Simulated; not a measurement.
# Os2W2O8, PBE: a self-consistent calculation at fixed positions

Program: an electronic-structure code (development build), plane waves with its own PAW datasets. The cell is a known structure type with other elements put in, at an estimated volume. It was generated, and needn't be a real material.

## Input

Lengths are in Å, energies in eV and positions fractional. Keys for the starting density, mixing and convergence are left out.

```yaml
crystal:
  lattice:
    - [-3.16492, 3.32538, 3.213963]
    - [3.16492, -3.32538, 3.213963]
    - [3.16492, 3.32538, -3.213963]
  atoms:
    - { symbol: Os, position: [0.5, 0.5, 0.0] }
    - { symbol: Os, position: [0.0, 0.5, 0.5] }
    - { symbol: W, position: [0.27, 0.02, 0.25] }
    - { symbol: W, position: [0.73, 0.98, 0.75] }
    - { symbol: O, position: [0.272, 0.315, 0.543] }
    - { symbol: O, position: [0.272, 0.729, 0.957] }
    - { symbol: O, position: [0.728, 0.271, 0.043] }
    - { symbol: O, position: [0.728, 0.685, 0.457] }
    - { symbol: O, position: [0.181, 0.195, 0.986] }
    - { symbol: O, position: [0.709, 0.195, 0.514] }
    - { symbol: O, position: [0.819, 0.805, 0.014] }
    - { symbol: O, position: [0.291, 0.805, 0.486] }
kpoints:
  mp_grid: { grid: [4, 4, 4], shift: [0.5, 0.5, 0.5] }
magnetization:
  spin_polarized: false
scf:
  occupations: { method: fermi_dirac, width: 0.0844 }
  lower_state_search: "off"
hamiltonian:
  pseudopotentials: { kind: paw }
  xc: pbe
basis:
  ecutwfc: 420
```

## Result

- Free energy: -48072.5712 eV per cell, -4006.0476 eV per atom (its zero depends on the PAW datasets)
- Energy extrapolated to zero smearing: -48072.4593 eV per cell
- Valence electrons: 108
- k-points at the start of the run: 17
- Spin: not polarised

Electrons near each atom are the smooth valence density's integral over a sphere (radii in Å: Os 1.40, W 1.40, O 0.95). The spheres may overlap, only waves up to 11 Å⁻¹ are summed, and the values aren't ionic charges.

| Atom | Electrons |
|---|---|
| Os 1 | 15.08 |
| Os 2 | 15.08 |
| W 3 | 13.07 |
| W 4 | 13.07 |
| O 5 | 5.79 |
| O 6 | 5.79 |
| O 7 | 5.79 |
| O 8 | 5.79 |
| O 9 | 5.76 |
| O 10 | 5.76 |
| O 11 | 5.76 |
| O 12 | 5.76 |

Long-wave Fourier components of the smooth valence density, as its integral over the cell times exp(-iG·r), in electrons:

| h k l | d, Å | Re | Im |
|---|---|---|---|
| 0 1 -1 | 4.622 | 3.69 | 0.00 |
| 1 0 0 | 4.622 | -3.69 | 0.00 |
| 0 1 0 | 4.510 | -2.73 | 0.00 |
| 1 0 -1 | 4.510 | -2.73 | 0.00 |
| 1 -1 1 | 3.325 | 3.63 | 0.00 |
| 1 1 -1 | 3.214 | 37.6 | 0.00 |
| 1 -1 -1 | 3.165 | 36.4 | 0.00 |
| 0 1 -2 | 2.676 | -18.7 | 0.00 |
| 1 0 1 | 2.676 | -18.7 | 0.00 |
| 1 -2 1 | 2.676 | -18.7 | 0.00 |
| 2 -1 0 | 2.676 | -18.7 | 0.00 |
| 1 1 -2 | 2.632 | 0.99 | 0.00 |
| 2 0 -1 | 2.632 | -0.99 | 0.00 |
| 0 2 -1 | 2.632 | 0.99 | 0.00 |

This state isn't known to be the ground state.
